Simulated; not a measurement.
# Rb2Cu2S8, PBE: a self-consistent calculation at fixed positions

Program: an electronic-structure code (development build), plane waves with its own PAW datasets. The cell is a known structure type with other elements put in, then strained and with its atoms displaced. It was generated, and needn't be a real material.

## Input

Lengths are in Å, energies in eV and positions fractional. Keys for the starting density, mixing and convergence are left out.

```yaml
crystal:
  lattice:
    - [5.392095, -0.015216, -0.061427]
    - [-2.517708, 6.858914, 0.124905]
    - [-1.188996, -2.85677, 8.539395]
  atoms:
    - { symbol: Rb, position: [0.393492, 0.646567, 0.260134] }
    - { symbol: Rb, position: [0.627711, 0.353323, 0.743965] }
    - { symbol: Cu, position: [0.254951, 0.009895, 0.012617], spin: 1.0 }
    - { symbol: Cu, position: [0.751017, 0.98733, 0.991094], spin: 1.0 }
    - { symbol: S, position: [0.017658, 0.085808, 0.818465] }
    - { symbol: S, position: [0.993725, 0.920587, 0.189432] }
    - { symbol: S, position: [0.67347, 0.282948, 0.134437] }
    - { symbol: S, position: [0.326039, 0.718947, 0.867223] }
    - { symbol: S, position: [0.078575, 0.185875, 0.361011] }
    - { symbol: S, position: [0.89945, 0.803263, 0.634067] }
    - { symbol: S, position: [0.753061, 0.242319, 0.350835] }
    - { symbol: S, position: [0.252422, 0.75139, 0.646771] }
kpoints:
  mp_grid: { grid: [4, 3, 2], shift: [0.5, 0.5, 0.0] }
magnetization:
  spin_polarized: true
scf:
  occupations: { method: fermi_dirac }
hamiltonian:
  pseudopotentials: { kind: paw }
  xc: pbe
basis:
  ecutwfc: 420
```

## Result

- Free energy: -27006.2177 eV per cell, -2250.5181 eV per atom (its zero depends on the PAW datasets)
- Energy extrapolated to zero smearing: -27006.2170 eV per cell
- Valence electrons: 104
- k-points at the start of the run: 12
- Spin: collinear, with every site's spin moment under 0.01 μB

Electrons near each atom are the smooth valence density's integral over a sphere (radii in Å: Rb 1.40, Cu 1.40, S 1.32). The spheres may overlap, only waves up to 11 Å⁻¹ are summed, and the values aren't ionic charges.

| Atom | Electrons |
|---|---|
| Rb 1 | 7.44 |
| Rb 2 | 7.44 |
| Cu 3 | 18.74 |
| Cu 4 | 18.71 |
| S 5 | 5.41 |
| S 6 | 5.53 |
| S 7 | 5.48 |
| S 8 | 5.47 |
| S 9 | 5.74 |
| S 10 | 5.46 |
| S 11 | 5.72 |
| S 12 | 5.53 |

Long-wave Fourier components of the smooth valence density, as its integral over the cell times exp(-iG·r), in electrons:

| h k l | d, Å | Re | Im |
|---|---|---|---|
| 0 0 1 | 8.565 | 33.7 | -0.71 |
| 0 1 0 | 6.527 | 37.4 | 0.26 |
| 0 1 -1 | 6.177 | 41.5 | 0.74 |
| 1 -1 0 | 4.977 | 0.34 | 0.41 |
| 1 0 0 | 4.904 | 2.32 | 0.84 |
| 1 0 -1 | 4.788 | -3.08 | -0.47 |
| 0 1 1 | 4.564 | 28.3 | -1.01 |
| 1 -1 -1 | 4.331 | -4.98 | 0.25 |
| 0 0 2 | 4.282 | 11.1 | -0.24 |
| 1 -1 1 | 4.276 | 7.34 | -1.12 |
| 0 1 -2 | 4.218 | 26.0 | 0.99 |
| 1 0 1 | 3.869 | -4.63 | -0.20 |
| 1 0 -2 | 3.703 | 2.06 | -0.79 |
| 1 1 -1 | 3.517 | 4.03 | 0.48 |

This state isn't known to be the ground state.
